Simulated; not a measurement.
# EuCuGa3, PBE +U: a self-consistent calculation at fixed positions

Program: an electronic-structure code (development build), plane waves with its own PAW datasets. The cell is strained, with displaced atoms. It was generated, and needn't be a real material.

## Input

Lengths are in Å, energies in eV and positions fractional. Keys for the starting density, mixing and convergence are left out.

```yaml
crystal:
  lattice:
    - [0.001598, 4.316887, -0.017866]
    - [4.363584, 0.001598, 0.001128]
    - [2.181175, 2.181664, -5.426571]
  atoms:
    - { symbol: Eu, position: [0.145041, 0.148072, 0.727796] }
    - { symbol: Cu, position: [0.516754, 0.514639, 0.968326] }
    - { symbol: Ga, position: [0.902073, 0.394771, 0.228213] }
    - { symbol: Ga, position: [0.388459, 0.863667, 0.263284] }
    - { symbol: Ga, position: [0.726461, 0.758006, 0.515866] }
kpoints:
  mp_grid: { grid: [5, 5, 4], shift: [0.5, 0.0, 0.0] }
magnetization:
  spin_polarized: true
scf:
  occupations: { method: gaussian, width: 0.0263 }
hamiltonian:
  pseudopotentials: { kind: paw }
  xc: pbe
  hubbard:
    projectors: all-electron-ortho-atomic
    sites:
      - { species: Cu, l: d, u_eff: 4.68 }
      - { species: Eu, l: f, u_eff: 5.44 }
basis:
  ecutwfc: 420
```

## Result

- Free energy: -26741.7692 eV per cell, -5348.3538 eV per atom (its zero depends on the PAW datasets)
- Energy extrapolated to zero smearing: -26741.7690 eV per cell
- Valence electrons: 75
- k-points at the start of the run: 51
- Spin: collinear
- Total spin moment of the cell: about 7.0 μB

Electrons near each atom are the smooth valence density's integral over a sphere (radii in Å: Eu 1.40, Cu 1.40, Ga 1.40). The spheres may overlap, only waves up to 11 Å⁻¹ are summed, and the values aren't ionic charges. The spin moments are the program's own, from other spheres that don't overlap.

| Atom | Electrons | Spin moment, μB |
|---|---|---|
| Eu 1 | 14.84 | 6.91 |
| Cu 2 | 18.56 | 0.00 |
| Ga 3 | 11.98 | -0.01 |
| Ga 4 | 12.01 | -0.01 |
| Ga 5 | 12.19 | -0.01 |

Long-wave Fourier components of the smooth valence density, as its integral over the cell times exp(-iG·r), in electrons:

| h k l | d, Å | Re | Im |
|---|---|---|---|
| 0 0 1 | 5.418 | 4.38 | -4.30 |
| 0 1 0 | 4.048 | -9.90 | 3.73 |
| 0 1 1 | 4.047 | -9.38 | -3.78 |
| 1 0 1 | 4.022 | -6.22 | -2.43 |
| 1 0 0 | 3.999 | -9.81 | 1.81 |
| 1 1 1 | 3.070 | 15.5 | 1.05 |
| 1 -1 0 | 3.068 | 15.4 | 3.67 |
| 0 1 -1 | 2.783 | -23.7 | -11.4 |
| 0 1 2 | 2.782 | -20.1 | 11.2 |
| 1 0 2 | 2.781 | -18.4 | 7.68 |
| 1 0 -1 | 2.759 | -17.0 | -7.15 |
| 0 0 2 | 2.709 | -3.95 | 0.36 |
| 1 1 2 | 2.677 | 6.69 | 29.2 |
| 1 -1 1 | 2.677 | 4.96 | 27.1 |

This state isn't known to be the ground state.
